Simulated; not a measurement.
# Cu4Sb2, a composed functional: a self-consistent calculation at fixed positions

Program: an electronic-structure code (development build), plane waves with its own PAW datasets. The cell matches entry 9008317 of the Crystallography Open Database, at 1.033 times its volume per atom.

## Input

Lengths are in Å, energies in eV and positions fractional. Keys for the starting density, mixing and convergence are left out.

```yaml
crystal:
  lattice:
    - [4.04431, 0.0, 0.0]
    - [0.0, 4.04431, 0.0]
    - [0.0, 0.0, 6.170995]
  atoms:
    - { symbol: Cu, position: [0.0, 0.0, 0.0] }
    - { symbol: Cu, position: [0.5, 0.5, 0.0] }
    - { symbol: Sb, position: [0.5, 0.0, 0.7] }
    - { symbol: Sb, position: [0.0, 0.5, 0.3] }
    - { symbol: Cu, position: [0.5, 0.0, 0.27] }
    - { symbol: Cu, position: [0.0, 0.5, 0.73] }
kpoints:
  mp_grid: { grid: [5, 5, 3], shift: [0.5, 0.5, 0.0] }
magnetization:
  spin_polarized: false
scf:
  occupations: { method: gaussian, width: 0.0248 }
  lower_state_search: "off"
hamiltonian:
  pseudopotentials: { kind: paw }
  xc: { exchange: r2scan, correlation: pbe }
basis:
  ecutwfc: 500
```

## Result

- Free energy: -39519.6551 eV per cell, -6586.6092 eV per atom (its zero depends on the PAW datasets)
- Energy extrapolated to zero smearing: -39519.6536 eV per cell
- Valence electrons: 106
- k-points at the start of the run: 12
- Spin: not polarised

Electrons near each atom are the smooth valence density's integral over a sphere (radii in Å: Cu 1.40, Sb 1.40). The spheres may overlap, only waves up to 11 Å⁻¹ are summed, and the values aren't ionic charges.

| Atom | Electrons |
|---|---|
| Cu 1 | 18.57 |
| Cu 2 | 18.57 |
| Sb 3 | 13.08 |
| Sb 4 | 13.08 |
| Cu 5 | 18.55 |
| Cu 6 | 18.55 |

Long-wave Fourier components of the smooth valence density, as its integral over the cell times exp(-iG·r), in electrons:

| h k l | d, Å | Re | Im |
|---|---|---|---|
| 0 0 1 | 6.171 | 22.9 | 0.00 |
| 0 1 1 | 3.383 | 0.00 | -11.9 |
| 0 1 -1 | 3.383 | 0.00 | 11.9 |
| 1 0 1 | 3.383 | 0.00 | 11.9 |
| 1 0 -1 | 3.383 | 0.00 | -11.9 |
| 0 0 2 | 3.086 | -13.7 | 0.00 |
| 1 1 0 | 2.860 | -17.0 | 0.00 |
| 1 -1 0 | 2.860 | -17.0 | 0.00 |
| 1 1 1 | 2.595 | 35.3 | 0.00 |
| 1 1 -1 | 2.595 | 35.3 | 0.00 |
| 1 -1 1 | 2.595 | 35.3 | 0.00 |
| 1 -1 -1 | 2.595 | 35.3 | 0.00 |
| 0 1 2 | 2.453 | 0.00 | -2.11 |
| 0 1 -2 | 2.453 | 0.00 | 2.11 |

This state isn't known to be the ground state.
